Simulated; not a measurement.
# H12Ca4Ni4, r2SCAN: a self-consistent calculation at fixed positions

Program: an electronic-structure code (development build), plane waves with its own PAW datasets. The cell is strained, with displaced atoms. It was generated, and needn't be a real material.

## Input

Lengths are in Å, energies in eV and positions fractional. Keys for the starting density, mixing and convergence are left out.

```yaml
crystal:
  lattice:
    - [7.025427, -0.047114, 0.029561]
    - [-0.047114, 6.751579, -0.027972]
    - [0.014781, -0.013986, 3.524125]
  atoms:
    - { symbol: H, position: [0.241728, 0.994062, 0.988209] }
    - { symbol: H, position: [0.234568, 0.509956, 0.008899] }
    - { symbol: H, position: [0.757096, 0.998623, 0.015452] }
    - { symbol: H, position: [0.771751, 0.485353, 0.04323] }
    - { symbol: H, position: [0.012538, 0.262211, 0.001129] }
    - { symbol: H, position: [0.001855, 0.752242, 0.011027] }
    - { symbol: H, position: [0.521161, 0.240965, 0.972454] }
    - { symbol: H, position: [0.501721, 0.732906, 0.021637] }
    - { symbol: H, position: [0.0056, 0.003448, 0.460911] }
    - { symbol: H, position: [0.002164, 0.51397, 0.514999] }
    - { symbol: H, position: [0.485103, 0.986015, 0.484418] }
    - { symbol: H, position: [0.491437, 0.508295, 0.48375] }
    - { symbol: Ca, position: [0.253229, 0.261269, 0.511309] }
    - { symbol: Ca, position: [0.222185, 0.729121, 0.525196] }
    - { symbol: Ca, position: [0.756335, 0.278241, 0.473392] }
    - { symbol: Ca, position: [0.75859, 0.730744, 0.458356] }
    - { symbol: Ni, position: [0.983655, 0.02012, 0.010261], spin: 2.0 }
    - { symbol: Ni, position: [0.996113, 0.512747, 0.965081], spin: 2.0 }
    - { symbol: Ni, position: [0.514162, 0.016818, 0.971939], spin: 2.0 }
    - { symbol: Ni, position: [0.492107, 0.493931, 0.006242], spin: 2.0 }
kpoints:
  mp_grid: { grid: [3, 3, 5], shift: [0.5, 0.5, 0.5] }
magnetization:
  spin_polarized: true
scf:
  occupations: { method: fermi_dirac, width: 0.0375 }
hamiltonian:
  pseudopotentials: { kind: paw }
  xc: r2scan
basis:
  ecutwfc: 500
```

## Result

- Free energy: -30867.8433 eV per cell, -1543.3922 eV per atom (its zero depends on the PAW datasets)
- Energy extrapolated to zero smearing: -30867.8354 eV per cell
- Valence electrons: 124
- k-points at the start of the run: 23
- Spin: collinear
- Total spin moment of the cell: about 0.3 μB

Electrons near each atom are the smooth valence density's integral over a sphere (radii in Å: H 0.66, Ca 1.40, Ni 1.38). The spheres may overlap, only waves up to 11 Å⁻¹ are summed, and the values aren't ionic charges. The spin moments are the program's own, from other spheres that don't overlap.

| Atom | Electrons | Spin moment, μB |
|---|---|---|
| H 1 | 0.65 | 0.00 |
| H 2 | 0.72 | 0.00 |
| H 3 | 0.72 | 0.00 |
| H 4 | 0.74 | 0.00 |
| H 5 | 0.72 | 0.01 |
| H 6 | 0.72 | 0.00 |
| H 7 | 0.76 | 0.00 |
| H 8 | 0.69 | 0.00 |
| H 9 | 0.70 | 0.00 |
| H 10 | 0.75 | 0.00 |
| H 11 | 0.67 | 0.00 |
| H 12 | 0.70 | 0.00 |
| Ca 13 | 8.55 | 0.00 |
| Ca 14 | 8.64 | 0.00 |
| Ca 15 | 8.61 | 0.00 |
| Ca 16 | 8.60 | 0.01 |
| Ni 17 | 18.13 | 0.09 |
| Ni 18 | 18.44 | 0.14 |
| Ni 19 | 17.99 | -0.07 |
| Ni 20 | 18.08 | 0.05 |

Long-wave Fourier components of the smooth valence density, as its integral over the cell times exp(-iG·r), in electrons:

| h k l | d, Å | Re | Im |
|---|---|---|---|
| 1 0 0 | 7.025 | 2.46 | 2.82 |
| 0 1 0 | 6.751 | -4.55 | -3.00 |
| 1 -1 0 | 4.901 | -0.74 | -0.43 |
| 1 1 0 | 4.835 | -0.12 | 5.77 |
| 0 0 1 | 3.524 | 36.0 | 2.42 |
| 2 0 0 | 3.512 | 36.0 | 1.69 |
| 0 2 0 | 3.376 | 35.8 | -8.11 |
| 1 0 1 | 3.160 | 2.59 | 2.79 |
| 1 0 -1 | 3.139 | -5.15 | 2.35 |
| 0 1 -1 | 3.134 | 2.56 | -1.86 |
| 2 -1 0 | 3.133 | 0.24 | 0.40 |
| 0 1 1 | 3.114 | 2.89 | -3.36 |
| 2 1 0 | 3.099 | 4.00 | -3.71 |
| 1 -2 0 | 3.059 | -0.68 | 6.15 |

This state isn't known to be the ground state.
